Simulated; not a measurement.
# Mg2Cu4O6, PBE: a self-consistent calculation at fixed positions

Program: an electronic-structure code (development build), plane waves with its own PAW datasets. The cell is strained, with displaced atoms. It was generated, and needn't be a real material.

## Input

Lengths are in Å, energies in eV and positions fractional. Keys for the starting density, mixing and convergence are left out.

```yaml
crystal:
  lattice:
    - [3.946929, 0.029357, 0.015305]
    - [0.068621, 9.055167, 0.070732]
    - [0.012206, 0.024132, 3.109183]
  atoms:
    - { symbol: Mg, position: [0.256554, 0.252508, 0.350054] }
    - { symbol: Mg, position: [0.753148, 0.755997, 0.624779] }
    - { symbol: Cu, position: [0.731489, 0.080473, 0.814222] }
    - { symbol: Cu, position: [0.761166, 0.411829, 0.830304] }
    - { symbol: Cu, position: [0.257384, 0.914707, 0.188717] }
    - { symbol: Cu, position: [0.233972, 0.582755, 0.174563] }
    - { symbol: O, position: [0.766153, 0.25932, 0.460332] }
    - { symbol: O, position: [0.246307, 0.75865, 0.555152] }
    - { symbol: O, position: [0.267676, 0.103942, 0.856829] }
    - { symbol: O, position: [0.258585, 0.406059, 0.890584] }
    - { symbol: O, position: [0.730383, 0.907782, 0.100395] }
    - { symbol: O, position: [0.738878, 0.595145, 0.138855] }
kpoints:
  mp_grid: { grid: [5, 2, 6], shift: [0.0, 0.0, 0.5] }
magnetization:
  spin_polarized: false
scf:
  occupations: { method: methfessel_paxton, width: 0.1815 }
  lower_state_search: "off"
hamiltonian:
  pseudopotentials: { kind: paw }
  xc: pbe
basis:
  ecutwfc: 420
```

## Result

- Free energy: -33751.3629 eV per cell, -2812.6136 eV per atom (its zero depends on the PAW datasets)
- Energy extrapolated to zero smearing: -33751.3604 eV per cell
- Valence electrons: 132
- k-points at the start of the run: 30
- Spin: not polarised

Electrons near each atom are the smooth valence density's integral over a sphere (radii in Å: Mg 1.40, Cu 1.40, O 0.95). The spheres may overlap, only waves up to 11 Å⁻¹ are summed, and the values aren't ionic charges.

| Atom | Electrons |
|---|---|
| Mg 1 | 10.01 |
| Mg 2 | 9.93 |
| Cu 3 | 19.55 |
| Cu 4 | 19.43 |
| Cu 5 | 19.43 |
| Cu 6 | 19.27 |
| O 7 | 5.78 |
| O 8 | 5.78 |
| O 9 | 5.76 |
| O 10 | 5.77 |
| O 11 | 5.80 |
| O 12 | 5.74 |

Long-wave Fourier components of the smooth valence density, as its integral over the cell times exp(-iG·r), in electrons:

| h k l | d, Å | Re | Im |
|---|---|---|---|
| 0 1 0 | 9.054 | 0.32 | -0.38 |
| 0 2 0 | 4.527 | 12.9 | 2.83 |
| 1 0 0 | 3.946 | -1.22 | -0.12 |
| 1 1 0 | 3.638 | 9.68 | 1.21 |
| 1 -1 0 | 3.598 | -19.5 | -0.28 |
| 0 0 1 | 3.109 | 19.9 | -0.36 |
| 0 3 0 | 3.018 | 0.42 | 0.37 |
| 1 2 0 | 2.997 | -1.87 | 1.06 |
| 0 1 1 | 2.954 | 17.7 | 0.86 |
| 1 -2 0 | 2.953 | -0.10 | -0.13 |
| 0 1 -1 | 2.926 | -21.9 | -3.07 |
| 0 2 1 | 2.581 | 31.7 | 0.01 |
| 0 2 -1 | 2.544 | 30.7 | 0.34 |
| 1 0 1 | 2.451 | -45.1 | -1.06 |

This state isn't known to be the ground state.
